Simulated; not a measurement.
# Cu2Se2, LDA +U: a self-consistent calculation at fixed positions

Program: an electronic-structure code (development build), plane waves with its own PAW datasets. The cell is a known structure type with other elements put in, at an estimated volume. It was generated, and needn't be a real material.

## Input

Lengths are in Å, energies in eV and positions fractional. Keys for the starting density, mixing and convergence are left out.

```yaml
crystal:
  lattice:
    - [5.21621728, 2.60810864, 2.60810864]
    - [2.60810864, 5.21621728, 2.60810864]
    - [2.60810864, 2.60810864, 5.21621728]
  atoms:
    - { symbol: Cu, position: [0.0, 0.0, 0.0], spin: 1.0 }
    - { symbol: Cu, position: [0.5, 0.5, 0.5], spin: 1.0 }
    - { symbol: Se, position: [0.25, 0.25, 0.25] }
    - { symbol: Se, position: [0.75, 0.75, 0.75] }
kpoints:
  mp_grid: { grid: [6, 6, 6], shift: [0.5, 0.5, 0.5] }
magnetization:
  spin_polarized: true
scf:
  occupations: { method: fermi_dirac }
hamiltonian:
  pseudopotentials: { kind: paw }
  xc: lda
  hubbard:
    projectors: all-electron-ortho-atomic
    sites: [{ species: Cu, l: d, u_eff: 5.63 }]
basis:
  ecutwfc: 420
```

## Result

- Free energy: -23876.6090 eV per cell, -5969.1522 eV per atom (its zero depends on the PAW datasets)
- Energy extrapolated to zero smearing: -23876.5687 eV per cell
- Valence electrons: 70
- k-points at the start of the run: 28
- Spin: collinear, with every site's spin moment under 0.01 μB

Electrons near each atom are the smooth valence density's integral over a sphere (radii in Å: Cu 1.40, Se 1.40). The spheres may overlap, only waves up to 11 Å⁻¹ are summed, and the values aren't ionic charges.

| Atom | Electrons |
|---|---|
| Cu 1 | 18.47 |
| Cu 2 | 18.47 |
| Se 3 | 14.86 |
| Se 4 | 14.86 |

Long-wave Fourier components of the smooth valence density, as the integral over the cell of the density times exp(-iG·r), in electrons:

| h k l | d, Å | Re | Im |
|---|---|---|---|
| 0 1 1 | 3.012 | 7.50 | 0.00 |
| 1 0 1 | 3.012 | 7.50 | 0.00 |
| 1 1 0 | 3.012 | 7.50 | 0.00 |
| 2 2 2 | 3.012 | 7.46 | 0.00 |
| 1 1 2 | 2.608 | 46.8 | 0.00 |
| 2 1 1 | 2.608 | 46.8 | 0.00 |
| 1 2 1 | 2.608 | 46.8 | 0.00 |
| 0 1 -1 | 1.844 | 35.7 | 0.00 |
| 1 0 -1 | 1.844 | 35.7 | 0.00 |
| 2 3 3 | 1.844 | 35.7 | 0.00 |
| 3 2 3 | 1.844 | 35.7 | 0.00 |
| 1 -1 0 | 1.844 | 35.7 | 0.00 |
| 3 3 2 | 1.844 | 35.7 | 0.00 |
| 0 0 2 | 1.573 | 6.32 | 0.00 |

This state isn't known to be the ground state.
